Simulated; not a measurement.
# O6Sc2Pt2, a composed functional: a self-consistent calculation at fixed positions

Program: an electronic-structure code (development build), plane waves with its own PAW datasets. The cell is a known structure type with other elements put in, at an estimated volume, with no exact symmetry. It was generated, and needn't be a real material.

## Input

Lengths are in Å, energies in eV and positions fractional. Keys for the starting density, mixing and convergence are left out.

```yaml
crystal:
  lattice:
    - [3.09286706, -0.03197287, -0.02390244]
    - [1.59716972, -4.86898972, -0.00242828]
    - [0.05621993, 0.01411581, -7.1884744]
  atoms:
    - { symbol: O, position: [0.930927, 0.196751, 0.729303] }
    - { symbol: O, position: [0.08973, 0.866311, 0.23682] }
    - { symbol: Sc, position: [0.216131, 0.489956, 0.7471] }
    - { symbol: Sc, position: [0.741948, 0.491251, 0.254952] }
    - { symbol: O, position: [0.634603, 0.741876, 0.951854] }
    - { symbol: O, position: [0.336349, 0.251519, 0.458482] }
    - { symbol: O, position: [0.350374, 0.244076, 0.05414] }
    - { symbol: O, position: [0.679863, 0.753047, 0.54209] }
    - { symbol: Pt, position: [0.974253, 0.984018, 0.00016] }
    - { symbol: Pt, position: [0.971645, 0.011229, 0.503535] }
kpoints:
  mp_grid: { grid: [6, 4, 3], shift: [0.5, 0.5, 0.0] }
magnetization:
  spin_polarized: false
scf:
  occupations: { method: cold, width: 0.0671 }
  lower_state_search: "off"
hamiltonian:
  pseudopotentials: { kind: paw }
  xc: { exchange: { b88: 0.18, rpw86: 0.82 }, correlation: pbesol }
basis:
  ecutwfc: 420
```

## Result

- Free energy: -32972.7261 eV per cell, -3297.2726 eV per atom (its zero depends on the PAW datasets)
- Energy extrapolated to zero smearing: -32972.7272 eV per cell
- Valence electrons: 94
- k-points at the start of the run: 36
- Spin: not polarised

Electrons near each atom are the smooth valence density's integral over a sphere (radii in Å: O 0.95, Sc 1.40, Pt 1.40). The spheres may overlap, only waves up to 11 Å⁻¹ are summed, and the values aren't ionic charges.

| Atom | Electrons |
|---|---|
| O 1 | 5.85 |
| O 2 | 5.86 |
| Sc 3 | 9.76 |
| Sc 4 | 9.47 |
| O 5 | 5.79 |
| O 6 | 5.81 |
| O 7 | 5.73 |
| O 8 | 5.80 |
| Pt 9 | 17.88 |
| Pt 10 | 18.05 |

Long-wave Fourier components of the smooth valence density, as its integral over the cell times exp(-iG·r), in electrons:

| h k l | d, Å | Re | Im |
|---|---|---|---|
| 0 0 1 | 7.188 | -0.95 | 0.13 |
| 0 1 0 | 4.852 | 17.2 | -1.65 |
| 0 1 -1 | 4.029 | -2.53 | 4.84 |
| 0 1 1 | 4.014 | 3.11 | 1.69 |
| 0 0 2 | 3.594 | 16.9 | -2.75 |
| 1 1 0 | 2.964 | 12.3 | 1.58 |
| 1 0 0 | 2.929 | 19.7 | 3.07 |
| 0 1 -2 | 2.894 | 29.8 | 3.72 |
| 0 1 2 | 2.882 | 27.0 | 0.24 |
| 1 1 1 | 2.753 | -3.83 | -1.95 |
| 1 0 1 | 2.727 | 2.04 | 1.07 |
| 1 1 -1 | 2.727 | 5.22 | 3.89 |
| 1 0 -1 | 2.697 | -4.68 | -3.10 |
| 0 2 0 | 2.426 | 8.49 | 2.73 |

This state isn't known to be the ground state.
